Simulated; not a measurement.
# F6Cr2Rb2, RPBE: a self-consistent calculation at fixed positions

Program: an electronic-structure code (development build), plane waves with its own PAW datasets. The cell is a known structure type with other elements put in, at an estimated volume. It was generated, and needn't be a real material.

## Input

Lengths are in Å, energies in eV and positions fractional. Keys for the starting density, mixing and convergence are left out.

```yaml
crystal:
  lattice:
    - [-0.38867597, 6.03321796, 0.0]
    - [2.82399053, 3.01660949, 4.44244676]
    - [2.82399053, 3.01660949, -4.44244676]
  atoms:
    - { symbol: F, position: [0.963, 0.239, 0.239] }
    - { symbol: F, position: [0.037, 0.761, 0.761] }
    - { symbol: F, position: [0.5, 0.2305, 0.7695] }
    - { symbol: F, position: [0.5, 0.7695, 0.2305] }
    - { symbol: F, position: [0.442, 0.278, 0.278] }
    - { symbol: F, position: [0.558, 0.722, 0.722] }
    - { symbol: Cr, position: [0.5, 0.5, 0.5] }
    - { symbol: Rb, position: [0.0, 0.2516, 0.7484] }
    - { symbol: Rb, position: [0.0, 0.7484, 0.2516] }
    - { symbol: Cr, position: [0.5, 0.0, 0.0] }
kpoints:
  mp_grid: { grid: [4, 4, 4], shift: [0.5, 0.0, 0.0] }
magnetization:
  spin_polarized: false
scf:
  occupations: { method: fermi_dirac }
  lower_state_search: "off"
hamiltonian:
  pseudopotentials: { kind: paw }
  xc: rpbe
basis:
  ecutwfc: 420
```

## Result

- Free energy: -18178.6275 eV per cell, -1817.8628 eV per atom (its zero depends on the PAW datasets)
- Energy extrapolated to zero smearing: -18178.3445 eV per cell
- Valence electrons: 88
- k-points at the start of the run: 20
- Spin: not polarised

Electrons near each atom are the smooth valence density's integral over a sphere (radii in Å: F 0.96, Cr 1.40, Rb 1.40). The spheres may overlap, only waves up to 11 Å⁻¹ are summed, and the values aren't ionic charges.

| Atom | Electrons |
|---|---|
| F 1 | 6.70 |
| F 2 | 6.70 |
| F 3 | 6.70 |
| F 4 | 6.70 |
| F 5 | 6.71 |
| F 6 | 6.71 |
| Cr 7 | 13.11 |
| Rb 8 | 7.48 |
| Rb 9 | 7.48 |
| Cr 10 | 13.14 |

Long-wave Fourier components of the smooth valence density, as the integral over the cell of the density times exp(-iG·r), in electrons:

| h k l | d, Å | Re | Im |
|---|---|---|---|
| 1 0 1 | 4.991 | -0.29 | 0.00 |
| 1 1 0 | 4.991 | -0.29 | 0.00 |
| 0 0 1 | 4.986 | 0.09 | 0.00 |
| 0 1 0 | 4.986 | 0.09 | 0.00 |
| 0 1 -1 | 4.442 | 23.5 | 0.00 |
| 1 0 0 | 4.407 | -22.6 | 0.00 |
| 1 1 1 | 4.132 | -22.0 | 0.00 |
| 1 1 -1 | 3.129 | -16.6 | 0.00 |
| 1 -1 1 | 3.129 | -16.6 | 0.00 |
| 1 0 2 | 3.026 | -15.7 | 0.00 |
| 1 2 0 | 3.026 | -15.7 | 0.00 |
| 2 1 1 | 3.017 | 18.9 | 0.00 |
| 0 1 1 | 3.012 | 16.9 | 0.00 |
| 1 2 -1 | 2.659 | 5.08 | 0.00 |

This state isn't known to be the ground state. Spin polarisation was switched off, and a magnetic state may lie much lower.
